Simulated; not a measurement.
# Cu2Sr2H8, a composed functional +U: a self-consistent calculation at fixed positions

Program: an electronic-structure code (development build), plane waves with its own PAW datasets. The cell is a known structure type with other elements put in, at an estimated volume. It was generated, and needn't be a real material.

## Input

Lengths are in Å, energies in eV and positions fractional. Keys for the starting density, mixing and convergence are left out.

```yaml
crystal:
  lattice:
    - [5.893305, 0.0, 0.0]
    - [0.0, 5.893305, 0.0]
    - [0.0, 0.0, 4.183781]
  atoms:
    - { symbol: Cu, position: [0.0, 0.0, 0.0] }
    - { symbol: Cu, position: [0.5, 0.5, 0.0] }
    - { symbol: Sr, position: [0.0, 0.5, 0.47] }
    - { symbol: Sr, position: [0.5, 0.0, 0.53] }
    - { symbol: H, position: [0.0, 0.147, 0.147] }
    - { symbol: H, position: [0.353, 0.5, 0.147] }
    - { symbol: H, position: [0.0, 0.853, 0.147] }
    - { symbol: H, position: [0.647, 0.5, 0.147] }
    - { symbol: H, position: [0.5, 0.353, 0.853] }
    - { symbol: H, position: [0.853, 0.0, 0.853] }
    - { symbol: H, position: [0.5, 0.647, 0.853] }
    - { symbol: H, position: [0.147, 0.0, 0.853] }
kpoints:
  mp_grid: { grid: [3, 3, 4], shift: [0.0, 0.0, 0.0] }
magnetization:
  spin_polarized: false
scf:
  occupations: { method: fermi_dirac }
  lower_state_search: "off"
hamiltonian:
  pseudopotentials: { kind: paw }
  xc: { exchange: { pbe: 0.67, b88: 0.33 }, correlation: lyp }
  hubbard:
    projectors: all-electron-ortho-atomic
    sites: [{ species: Cu, l: d, u_eff: 2.14 }]
total_charge: -2
basis:
  ecutwfc: 420
```

## Result

- Free energy: -20438.4168 eV per cell, -1703.2014 eV per atom (its zero depends on the PAW datasets)
- Energy extrapolated to zero smearing: -20438.4155 eV per cell
- Valence electrons: 68
- k-points at the start of the run: 9
- Spin: not polarised

Electrons near each atom are the smooth valence density's integral over a sphere (radii in Å: Cu 1.40, Sr 1.40, H 0.66). The spheres may overlap, only waves up to 11 Å⁻¹ are summed, and the values aren't ionic charges.

| Atom | Electrons |
|---|---|
| Cu 1 | 21.23 |
| Cu 2 | 21.23 |
| Sr 3 | 8.03 |
| Sr 4 | 8.03 |
| H 5 | 1.43 |
| H 6 | 1.43 |
| H 7 | 1.43 |
| H 8 | 1.43 |
| H 9 | 1.43 |
| H 10 | 1.43 |
| H 11 | 1.43 |
| H 12 | 1.43 |

Eigenvalues of the Hubbard occupation matrices (for one spin):

- Cu 1 3d: 0.96 0.96 0.96 1.00 1.00
- Cu 2 3d: 0.96 0.96 0.96 1.00 1.00

Long-wave Fourier components of the smooth valence density, as its integral over the cell times exp(-iG·r), in electrons:

| h k l | d, Å | Re | Im |
|---|---|---|---|
| 0 0 1 | 4.184 | 24.9 | 0.00 |
| 1 1 0 | 4.167 | 24.6 | 0.00 |
| 1 -1 0 | 4.167 | 24.6 | 0.00 |
| 0 1 1 | 3.412 | 0.00 | 3.16 |
| 0 1 -1 | 3.412 | 0.00 | -3.16 |
| 1 0 1 | 3.412 | 0.00 | -3.16 |
| 1 0 -1 | 3.412 | 0.00 | 3.16 |
| 1 1 1 | 2.953 | 39.8 | 0.00 |
| 1 1 -1 | 2.953 | 39.8 | 0.00 |
| 1 -1 1 | 2.953 | 39.8 | 0.00 |
| 1 -1 -1 | 2.953 | 39.8 | 0.00 |
| 0 2 0 | 2.947 | 39.8 | 0.00 |
| 2 0 0 | 2.947 | 39.8 | 0.00 |
| 0 2 1 | 2.409 | 19.7 | 0.00 |

This state isn't known to be the ground state.
